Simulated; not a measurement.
# In2CaZn2, PBE: a self-consistent calculation at fixed positions

Program: an electronic-structure code (development build), plane waves with its own PAW datasets. The cell is a known structure type with other elements put in, then strained and with its atoms displaced. It was generated, and needn't be a real material.

## Input

Lengths are in Å, energies in eV and positions fractional. Keys for the starting density, mixing and convergence are left out.

```yaml
crystal:
  lattice:
    - [0.071811, 4.430425, 0.028793]
    - [4.377097, 0.071811, -0.018567]
    - [2.24838, 2.214015, -5.641159]
  atoms:
    - { symbol: In, position: [0.410155, 0.325147, 0.236084] }
    - { symbol: In, position: [0.698505, 0.6216, 0.721426] }
    - { symbol: Ca, position: [0.995874, 0.008514, 0.017365] }
    - { symbol: Zn, position: [0.688465, 0.230119, 0.487434] }
    - { symbol: Zn, position: [0.206905, 0.783484, 0.519222] }
kpoints:
  mp_grid: { grid: [4, 5, 3], shift: [0.0, 0.5, 0.0] }
magnetization:
  spin_polarized: false
scf:
  occupations: { method: fermi_dirac }
  lower_state_search: "off"
hamiltonian:
  pseudopotentials: { kind: paw }
  xc: pbe
basis:
  ecutwfc: 420
```

## Result

- Free energy: -19649.4838 eV per cell, -3929.8968 eV per atom (its zero depends on the PAW datasets)
- Energy extrapolated to zero smearing: -19649.4530 eV per cell
- Valence electrons: 60
- k-points at the start of the run: 31
- Spin: not polarised

Electrons near each atom are the smooth valence density's integral over a sphere (radii in Å: In 1.40, Ca 1.40, Zn 1.40). The spheres may overlap, only waves up to 11 Å⁻¹ are summed, and the values aren't ionic charges.

| Atom | Electrons |
|---|---|
| In 1 | 11.76 |
| In 2 | 11.81 |
| Ca 3 | 8.39 |
| Zn 4 | 11.50 |
| Zn 5 | 11.65 |

Long-wave Fourier components of the smooth valence density, as its integral over the cell times exp(-iG·r), in electrons:

| h k l | d, Å | Re | Im |
|---|---|---|---|
| 0 0 1 | 5.646 | -14.2 | -0.58 |
| 1 0 0 | 4.141 | -5.17 | 3.76 |
| 1 0 1 | 4.104 | -4.23 | 3.31 |
| 0 1 1 | 4.092 | -12.3 | -5.16 |
| 0 1 0 | 4.068 | -1.00 | -2.40 |
| 1 1 1 | 3.164 | 5.25 | -5.77 |
| 1 -1 0 | 3.063 | 3.19 | -13.2 |
| 1 0 -1 | 2.887 | 15.2 | -4.99 |
| 0 1 2 | 2.866 | 19.8 | 2.15 |
| 1 0 2 | 2.849 | 11.1 | -3.01 |
| 0 1 -1 | 2.841 | 16.1 | 0.74 |
| 0 0 2 | 2.823 | 7.32 | -5.58 |
| 1 1 0 | 2.764 | 16.5 | 4.94 |
| 1 1 2 | 2.757 | 21.6 | 2.53 |

This state isn't known to be the ground state.
